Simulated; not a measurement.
# F3La, PBE: a self-consistent calculation at fixed positions

Program: an electronic-structure code (development build), plane waves with its own PAW datasets. The cell is strained, with displaced atoms. It was generated, and needn't be a real material.

## Input

Lengths are in Å, energies in eV and positions fractional. Keys for the starting density, mixing and convergence are left out.

```yaml
crystal:
  lattice:
    - [-0.015327, 3.854644, -0.036346]
    - [3.826528, -0.015327, -0.002461]
    - [1.907747, 1.951365, -3.280629]
  atoms:
    - { symbol: F, position: [0.311393, 0.666036, 0.543571] }
    - { symbol: F, position: [0.635909, 0.28177, 0.482194] }
    - { symbol: La, position: [0.983238, 0.937268, 0.013052] }
    - { symbol: F, position: [0.482115, 0.520208, 0.987562] }
kpoints:
  mp_grid: { grid: [6, 6, 6], shift: [0.5, 0.0, 0.0] }
magnetization:
  spin_polarized: false
scf:
  occupations: { method: fermi_dirac, width: 0.023 }
  lower_state_search: "off"
hamiltonian:
  pseudopotentials: { kind: paw }
  xc: pbe
basis:
  ecutwfc: 420
```

## Result

- Free energy: -8680.7169 eV per cell, -2170.1792 eV per atom (its zero depends on the PAW datasets)
- Energy extrapolated to zero smearing: -8680.7169 eV per cell
- Valence electrons: 32
- k-points at the start of the run: 108
- Spin: not polarised

Electrons near each atom are the smooth valence density's integral over a sphere (radii in Å: F 0.96, La 1.40). The spheres may overlap, only waves up to 11 Å⁻¹ are summed, and the values aren't ionic charges.

| Atom | Electrons |
|---|---|
| F 1 | 6.79 |
| F 2 | 6.81 |
| La 3 | 8.21 |
| F 4 | 6.74 |

Long-wave Fourier components of the smooth valence density, as its integral over the cell times exp(-iG·r), in electrons:

| h k l | d, Å | Re | Im |
|---|---|---|---|
| 1 0 1 | 3.346 | 6.89 | -0.32 |
| 0 1 1 | 3.302 | 0.59 | 1.89 |
| 0 1 0 | 3.298 | -5.49 | 1.88 |
| 1 0 0 | 3.290 | -7.10 | -1.16 |
| 0 0 1 | 3.261 | -0.92 | 0.98 |
| 1 -1 0 | 2.726 | 1.95 | 0.27 |
| 1 1 1 | 2.705 | -1.06 | -0.70 |
| 1 -1 1 | 2.105 | 9.53 | 0.40 |
| 1 1 2 | 2.097 | 12.9 | 2.34 |
| 1 -1 -1 | 2.079 | 12.1 | 0.87 |
| 1 1 0 | 2.067 | 13.3 | 3.36 |
| 2 0 1 | 1.927 | 6.97 | 1.84 |
| 0 2 1 | 1.913 | 11.0 | 1.69 |
| 1 0 2 | 1.909 | -8.59 | -1.10 |

This state isn't known to be the ground state.
